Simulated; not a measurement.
# PdO2H2, CAM-B3LYP: a self-consistent calculation at fixed positions

Program: an electronic-structure code (development build), plane waves with its own PAW datasets. The cell is a known structure type with other elements put in, at an estimated volume. It was generated, and needn't be a real material.

## Input

Lengths are in Å, energies in eV and positions fractional. Keys for the starting density, mixing and convergence are left out.

```yaml
crystal:
  lattice:
    - [3.267144, 0.0, 0.0]
    - [-1.633572, 2.829432, 0.0]
    - [0.0, 0.0, 4.812737]
  atoms:
    - { symbol: Pd, position: [0.0, 0.0, 0.0], spin: 1.0 }
    - { symbol: O, position: [0.3333, 0.6667, 0.2153] }
    - { symbol: O, position: [0.6667, 0.3333, 0.7847] }
    - { symbol: H, position: [0.3333, 0.6667, 0.4537] }
    - { symbol: H, position: [0.6667, 0.3333, 0.5463] }
kpoints:
  mp_grid: { grid: [6, 6, 4], shift: [0, 0, 0] }
magnetization:
  spin_polarized: true
scf:
  occupations: { method: gaussian, width: 0.1744 }
hamiltonian:
  pseudopotentials: { kind: paw }
  xc: cam_b3lyp
basis:
  ecutwfc: 420
```

## Result

- Free energy: -8157.2909 eV per cell, -1631.4582 eV per atom (its zero depends on the PAW datasets)
- Energy extrapolated to zero smearing: -8157.2909 eV per cell
- Valence electrons: 32
- k-points at the start of the run: 47
- Spin: collinear
- Total spin moment of the cell: about 2.0 μB

Electrons near each atom are the smooth valence density's integral over a sphere (radii in Å: Pd 1.40, O 0.95, H 0.66). The spheres may overlap, only waves up to 11 Å⁻¹ are summed, and the values aren't ionic charges. The spin moments are the program's own, from other spheres that don't overlap.

| Atom | Electrons | Spin moment, μB |
|---|---|---|
| Pd 1 | 17.25 | 1.39 |
| O 2 | 5.74 | 0.15 |
| O 3 | 5.74 | 0.15 |
| H 4 | 0.70 | 0.00 |
| H 5 | 0.70 | 0.00 |

Long-wave Fourier components of the smooth valence density, as its integral over the cell times exp(-iG·r), in electrons:

| h k l | d, Å | Re | Im |
|---|---|---|---|
| 0 0 1 | 4.813 | 15.8 | 0.00 |
| 1 0 0 | 2.829 | 6.29 | 0.00 |
| 0 1 0 | 2.829 | 6.29 | 0.00 |
| 1 -1 0 | 2.829 | 6.28 | 0.00 |
| 1 0 1 | 2.439 | 2.51 | 0.00 |
| 1 0 -1 | 2.439 | 15.8 | 0.00 |
| 0 1 1 | 2.439 | 15.8 | 0.00 |
| 0 1 -1 | 2.439 | 2.51 | 0.00 |
| 1 -1 1 | 2.439 | 15.8 | 0.00 |
| 1 -1 -1 | 2.439 | 2.51 | 0.00 |
| 0 0 2 | 2.406 | 3.10 | 0.00 |
| 1 0 2 | 1.833 | 7.06 | 0.00 |
| 1 0 -2 | 1.833 | 10.3 | 0.00 |
| 0 1 2 | 1.833 | 10.3 | 0.00 |

This state isn't known to be the ground state.
